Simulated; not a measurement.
# MoKRb2F6, PBE: a self-consistent calculation at fixed positions

Program: an electronic-structure code (development build), plane waves with its own PAW datasets. The cell matches entry 1527539 of the Crystallography Open Database, at 0.981 times its volume per atom.

## Input

Lengths are in Å, energies in eV and positions fractional. Keys for the starting density, mixing and convergence are left out.

```yaml
crystal:
  lattice:
    - [0.0, 4.426333, 4.426333]
    - [4.426333, 0.0, 4.426333]
    - [4.426333, 4.426333, 0.0]
  atoms:
    - { symbol: Mo, position: [0.0, 0.0, 0.0] }
    - { symbol: K, position: [0.5, 0.5, 0.5] }
    - { symbol: Rb, position: [0.25, 0.25, 0.25] }
    - { symbol: Rb, position: [0.75, 0.75, 0.75] }
    - { symbol: F, position: [0.773, 0.227, 0.227] }
    - { symbol: F, position: [0.227, 0.773, 0.227] }
    - { symbol: F, position: [0.227, 0.773, 0.773] }
    - { symbol: F, position: [0.773, 0.227, 0.773] }
    - { symbol: F, position: [0.227, 0.227, 0.773] }
    - { symbol: F, position: [0.773, 0.773, 0.227] }
kpoints:
  mp_grid: { grid: [4, 4, 4], shift: [0.0, 0.0, 0.0] }
magnetization:
  spin_polarized: false
scf:
  occupations: { method: fermi_dirac, width: 0.0107 }
  lower_state_search: "off"
hamiltonian:
  pseudopotentials: { kind: paw }
  xc: pbe
basis:
  ecutwfc: 420
```

## Result

- Free energy: -17886.3583 eV per cell, -1788.6358 eV per atom (its zero depends on the PAW datasets)
- Energy extrapolated to zero smearing: -17886.3486 eV per cell
- Valence electrons: 83
- k-points at the start of the run: 8
- Spin: not polarised

Electrons near each atom are the smooth valence density's integral over a sphere (radii in Å: Mo 1.40, K 1.40, Rb 1.40, F 0.96). The spheres may overlap, only waves up to 11 Å⁻¹ are summed, and the values aren't ionic charges.

| Atom | Electrons |
|---|---|
| Mo 1 | 13.11 |
| K 2 | 8.01 |
| Rb 3 | 7.45 |
| Rb 4 | 7.45 |
| F 5 | 6.73 |
| F 6 | 6.73 |
| F 7 | 6.73 |
| F 8 | 6.73 |
| F 9 | 6.73 |
| F 10 | 6.73 |

Long-wave Fourier components of the smooth valence density, as its integral over the cell times exp(-iG·r), in electrons:

| h k l | d, Å | Re | Im |
|---|---|---|---|
| 0 0 1 | 5.111 | 9.51 | 0.00 |
| 0 1 0 | 5.111 | 9.51 | 0.00 |
| 1 0 0 | 5.111 | 9.51 | 0.00 |
| 1 1 1 | 5.111 | 9.51 | 0.00 |
| 0 1 1 | 4.426 | 18.1 | 0.00 |
| 1 0 1 | 4.426 | 18.1 | 0.00 |
| 1 1 0 | 4.426 | 18.1 | 0.00 |
| 0 1 -1 | 3.130 | 11.7 | 0.00 |
| 1 0 -1 | 3.130 | 11.7 | 0.00 |
| 1 1 2 | 3.130 | 11.7 | 0.00 |
| 1 2 1 | 3.130 | 11.7 | 0.00 |
| 1 -1 0 | 3.130 | 11.7 | 0.00 |
| 2 1 1 | 3.130 | 11.7 | 0.00 |
| 0 1 2 | 2.669 | 0.89 | 0.00 |

This state isn't known to be the ground state.
